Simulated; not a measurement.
# Co3Lu, a composed functional +U: a self-consistent calculation at fixed positions

Program: an electronic-structure code (development build), plane waves with its own PAW datasets. The cell is a known structure type with other elements put in, at an estimated volume. It was generated, and needn't be a real material.

## Input

Lengths are in Å, energies in eV and positions fractional. Keys for the starting density, mixing and convergence are left out.

```yaml
crystal:
  lattice:
    - [3.757464, 0.0, 0.0]
    - [0.0, 3.757464, 0.0]
    - [0.0, 0.0, 3.757464]
  atoms:
    - { symbol: Co, position: [0.0, 0.5, 0.5] }
    - { symbol: Co, position: [0.5, 0.0, 0.5] }
    - { symbol: Co, position: [0.5, 0.5, 0.0] }
    - { symbol: Lu, position: [0.0, 0.0, 0.0] }
kpoints:
  mp_grid: { grid: [5, 5, 5], shift: [0.5, 0.5, 0.5] }
magnetization:
  spin_polarized: false
scf:
  occupations: { method: fermi_dirac }
  lower_state_search: "off"
hamiltonian:
  pseudopotentials: { kind: paw }
  xc: { exchange: { rpw86: 0.71, slater: 0.29 }, correlation: vwn5 }
  hubbard:
    projectors: all-electron-ortho-atomic
    sites: [{ species: Co, l: d, u_eff: 3.26 }]
basis:
  ecutwfc: 420
```

## Result

- Free energy: -30206.8020 eV per cell, -7551.7005 eV per atom (its zero depends on the PAW datasets)
- Energy extrapolated to zero smearing: -30206.7415 eV per cell
- Valence electrons: 76
- k-points at the start of the run: 10
- Spin: not polarised

Electrons near each atom are the smooth valence density's integral over a sphere (radii in Å: Co 1.39, Lu 1.40). The spheres may overlap, only waves up to 11 Å⁻¹ are summed, and the values aren't ionic charges.

| Atom | Electrons |
|---|---|
| Co 1 | 16.90 |
| Co 2 | 16.90 |
| Co 3 | 16.90 |
| Lu 4 | 23.42 |

Eigenvalues of the Hubbard occupation matrices (for one spin):

- Co 1 3d: 0.70 0.70 0.78 0.93 0.93
- Co 2 3d: 0.70 0.70 0.78 0.93 0.93
- Co 3 3d: 0.70 0.70 0.78 0.93 0.93

Long-wave Fourier components of the smooth valence density, as the integral over the cell of the density times exp(-iG·r), in electrons:

| h k l | d, Å | Re | Im |
|---|---|---|---|
| 0 0 1 | 3.757 | 5.35 | 0.00 |
| 0 1 0 | 3.757 | 5.35 | 0.00 |
| 1 0 0 | 3.757 | 5.35 | 0.00 |
| 0 1 1 | 2.657 | 4.10 | 0.00 |
| 0 1 -1 | 2.657 | 4.10 | 0.00 |
| 1 0 1 | 2.657 | 4.10 | 0.00 |
| 1 0 -1 | 2.657 | 4.10 | 0.00 |
| 1 1 0 | 2.657 | 4.10 | 0.00 |
| 1 -1 0 | 2.657 | 4.10 | 0.00 |
| 1 1 1 | 2.169 | 44.4 | 0.00 |
| 1 1 -1 | 2.169 | 44.4 | 0.00 |
| 1 -1 1 | 2.169 | 44.4 | 0.00 |
| 1 -1 -1 | 2.169 | 44.4 | 0.00 |
| 0 0 2 | 1.879 | 39.0 | 0.00 |

This state isn't known to be the ground state. Spin polarisation was switched off, and a magnetic state may lie much lower.
